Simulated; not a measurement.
# LaFeGe3, RPBE: a self-consistent calculation at fixed positions

Program: an electronic-structure code (development build), plane waves with its own PAW datasets. The cell is disordered. It was generated, and needn't be a real material.

## Input

Lengths are in Å, energies in eV and positions fractional. Keys for the starting density, mixing and convergence are left out.

```yaml
crystal:
  lattice:
    - [3.688281, 0.022217, -0.997126]
    - [1.037101, 5.204289, -0.229915]
    - [0.196491, 0.446532, 5.429702]
  atoms:
    - { symbol: La, position: [0.109713, 0.411065, 0.207433] }
    - { symbol: Fe, position: [0.924995, 0.905426, 0.83745] }
    - { symbol: Ge, position: [0.757817, 0.457241, 0.649724] }
    - { symbol: Ge, position: [0.328605, 0.884453, 0.529035] }
    - { symbol: Ge, position: [0.717056, 0.951684, 0.242454] }
kpoints:
  mp_grid: { grid: [5, 4, 4], shift: [0.5, 0.5, 0.5] }
magnetization:
  spin_polarized: false
scf:
  occupations: { method: fermi_dirac }
  lower_state_search: "off"
hamiltonian:
  pseudopotentials: { kind: paw }
  xc: rpbe
basis:
  ecutwfc: 420
```

## Result

- Free energy: -23645.7663 eV per cell, -4729.1533 eV per atom (its zero depends on the PAW datasets)
- Energy extrapolated to zero smearing: -23645.6611 eV per cell
- Valence electrons: 69
- k-points at the start of the run: 40
- Spin: not polarised

Electrons near each atom are the smooth valence density's integral over a sphere (radii in Å: La 1.40, Fe 1.40, Ge 1.40). The spheres may overlap, only waves up to 11 Å⁻¹ are summed, and the values aren't ionic charges.

| Atom | Electrons |
|---|---|
| La 1 | 8.37 |
| Fe 2 | 15.45 |
| Ge 3 | 12.89 |
| Ge 4 | 13.21 |
| Ge 5 | 13.13 |

Long-wave Fourier components of the smooth valence density, as its integral over the cell times exp(-iG·r), in electrons:

| h k l | d, Å | Re | Im |
|---|---|---|---|
| 0 0 1 | 5.288 | -9.12 | 4.65 |
| 0 1 0 | 5.175 | 14.3 | 12.3 |
| 0 1 1 | 3.887 | -1.84 | -5.96 |
| 1 0 0 | 3.631 | 8.63 | 14.1 |
| 0 1 -1 | 3.535 | 7.46 | 1.73 |
| 1 0 -1 | 3.396 | 15.4 | -1.81 |
| 1 1 0 | 3.340 | 0.65 | 0.27 |
| 1 1 -1 | 3.051 | -11.8 | 5.28 |
| 1 0 1 | 2.707 | 6.47 | 12.1 |
| 1 -1 0 | 2.704 | -0.96 | -0.95 |
| 1 -1 -1 | 2.666 | -5.14 | 3.28 |
| 0 0 2 | 2.644 | -10.9 | -4.57 |
| 1 1 1 | 2.641 | 7.28 | 32.6 |
| 0 2 0 | 2.587 | 20.9 | 30.5 |

This state isn't known to be the ground state.
